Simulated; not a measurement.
# Hg2Cs4S4, PBE: a self-consistent calculation at fixed positions

Program: an electronic-structure code (development build), plane waves with its own PAW datasets. The cell is a known structure type with other elements put in, at an estimated volume. It was generated, and needn't be a real material.

## Input

Lengths are in Å, energies in eV and positions fractional. Keys for the starting density, mixing and convergence are left out.

```yaml
crystal:
  lattice:
    - [8.088687, 0.0, 0.0]
    - [0.0, 10.20877, 0.0]
    - [0.0, 0.0, 4.65582]
  atoms:
    - { symbol: Hg, position: [0.5, 0.5, 0.0] }
    - { symbol: Hg, position: [0.0, 0.0, 0.0] }
    - { symbol: Cs, position: [0.39222, 0.83311, 0.5] }
    - { symbol: Cs, position: [0.60778, 0.16689, 0.5] }
    - { symbol: Cs, position: [0.89222, 0.66689, 0.5] }
    - { symbol: Cs, position: [0.10778, 0.33311, 0.5] }
    - { symbol: S, position: [0.23025, 0.59445, 0.0] }
    - { symbol: S, position: [0.76975, 0.40555, 0.0] }
    - { symbol: S, position: [0.73025, 0.90555, 0.0] }
    - { symbol: S, position: [0.26975, 0.09445, 0.0] }
kpoints:
  mp_grid: { grid: [3, 2, 4], shift: [0.5, 0.0, 0.0] }
magnetization:
  spin_polarized: false
scf:
  occupations: { method: cold, width: 0.1099 }
  lower_state_search: "off"
hamiltonian:
  pseudopotentials: { kind: paw }
  xc: pbe
basis:
  ecutwfc: 420
```

## Result

- Free energy: -53926.9159 eV per cell, -5392.6916 eV per atom (its zero depends on the PAW datasets)
- Energy extrapolated to zero smearing: -53926.9159 eV per cell
- Valence electrons: 100
- k-points at the start of the run: 12
- Spin: not polarised

Electrons near each atom are the smooth valence density's integral over a sphere (radii in Å: Hg 1.40, Cs 1.40, S 1.32). The spheres may overlap, only waves up to 11 Å⁻¹ are summed, and the values aren't ionic charges.

| Atom | Electrons |
|---|---|
| Hg 1 | 18.64 |
| Hg 2 | 18.64 |
| Cs 3 | 6.69 |
| Cs 4 | 6.69 |
| Cs 5 | 6.69 |
| Cs 6 | 6.69 |
| S 7 | 5.25 |
| S 8 | 5.25 |
| S 9 | 5.25 |
| S 10 | 5.25 |

Long-wave Fourier components of the smooth valence density, as its integral over the cell times exp(-iG·r), in electrons:

| h k l | d, Å | Re | Im |
|---|---|---|---|
| 1 1 0 | 6.340 | 22.7 | 0.00 |
| 1 -1 0 | 6.340 | 22.7 | 0.00 |
| 0 2 0 | 5.104 | 28.7 | 0.00 |
| 0 0 1 | 4.656 | 28.2 | 0.00 |
| 1 2 0 | 4.317 | -4.63 | 0.00 |
| 1 -2 0 | 4.317 | 4.63 | 0.00 |
| 2 0 0 | 4.044 | 18.5 | 0.00 |
| 2 1 0 | 3.760 | -12.9 | 0.00 |
| 2 -1 0 | 3.760 | 12.9 | 0.00 |
| 1 1 1 | 3.753 | 34.4 | 0.00 |
| 1 1 -1 | 3.753 | 34.4 | 0.00 |
| 1 -1 1 | 3.753 | 34.4 | 0.00 |
| 1 -1 -1 | 3.753 | 34.4 | 0.00 |
| 0 2 1 | 3.440 | 40.1 | 0.00 |

This state isn't known to be the ground state.
